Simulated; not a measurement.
# KF12, revPBE: a self-consistent calculation at fixed positions

Program: an electronic-structure code (development build), plane waves with its own PAW datasets. The system is an isolated atom, molecule or cluster in a periodic box.

## Input

Lengths are in Å, energies in eV and positions fractional. Keys for the starting density, mixing and convergence are left out.

```yaml
crystal:
  lattice:
    - [13.101736, 0.0, 0.0]
    - [0.0, 13.101736, 0.0]
    - [0.0, 0.0, 13.101736]
  atoms:
    - { symbol: K, position: [0.5, 0.5, 0.5] }
    - { symbol: F, position: [0.516357376, 0.35129658, 0.35129658] }
    - { symbol: F, position: [0.35129658, 0.516357376, 0.35129658] }
    - { symbol: F, position: [0.35129658, 0.35129658, 0.516357376] }
    - { symbol: F, position: [0.483642624, 0.64870342, 0.35129658] }
    - { symbol: F, position: [0.64870342, 0.483642624, 0.35129658] }
    - { symbol: F, position: [0.64870342, 0.64870342, 0.516357376] }
    - { symbol: F, position: [0.483642624, 0.35129658, 0.64870342] }
    - { symbol: F, position: [0.64870342, 0.516357376, 0.64870342] }
    - { symbol: F, position: [0.64870342, 0.35129658, 0.483642624] }
    - { symbol: F, position: [0.35129658, 0.483642624, 0.64870342] }
    - { symbol: F, position: [0.516357376, 0.64870342, 0.64870342] }
    - { symbol: F, position: [0.35129658, 0.64870342, 0.483642624] }
kpoints:
  mp_grid: { grid: [1, 1, 1], shift: [0.0, 0.0, 0.0] }
magnetization:
  spin_polarized: false
scf:
  occupations: { method: fermi_dirac }
  lower_state_search: "off"
hamiltonian:
  pseudopotentials: { kind: paw }
  xc: revpbe
basis:
  ecutwfc: 420
```

## Result

- Free energy: -11220.9507 eV per cell, -863.1501 eV per atom (its zero depends on the PAW datasets)
- Energy extrapolated to zero smearing: -11220.0108 eV per cell
- Valence electrons: 93
- k-points at the start of the run: 1
- Spin: not polarised

Electrons near each atom are the smooth valence density's integral over a sphere (radii in Å: K 1.40, F 0.96). The spheres may overlap, only waves up to 11 Å⁻¹ are summed, and the values aren't ionic charges.

| Atom | Electrons |
|---|---|
| K 1 | 7.86 |
| F 2 | 6.29 |
| F 3 | 6.29 |
| F 4 | 6.29 |
| F 5 | 6.29 |
| F 6 | 6.29 |
| F 7 | 6.29 |
| F 8 | 6.29 |
| F 9 | 6.29 |
| F 10 | 6.29 |
| F 11 | 6.29 |
| F 12 | 6.29 |
| F 13 | 6.29 |

Long-wave Fourier components of the smooth valence density, as its integral over the cell times exp(-iG·r), in electrons:

| h k l | d, Å | Re | Im |
|---|---|---|---|
| 0 0 1 | 13.102 | -68.7 | 0.00 |
| 0 1 0 | 13.102 | -68.7 | 0.00 |
| 1 0 0 | 13.102 | -68.7 | 0.00 |
| 0 1 1 | 9.264 | 49.9 | 0.00 |
| 0 1 -1 | 9.264 | 49.9 | 0.00 |
| 1 0 1 | 9.264 | 49.9 | 0.00 |
| 1 0 -1 | 9.264 | 49.9 | 0.00 |
| 1 1 0 | 9.264 | 49.9 | 0.00 |
| 1 -1 0 | 9.264 | 49.9 | 0.00 |
| 1 1 1 | 7.564 | -36.0 | -5.39 |
| 1 1 -1 | 7.564 | -36.0 | 5.39 |
| 1 -1 1 | 7.564 | -36.0 | 5.39 |
| 1 -1 -1 | 7.564 | -36.0 | -5.39 |
| 0 0 2 | 6.551 | 17.9 | 0.00 |

This state isn't known to be the ground state.
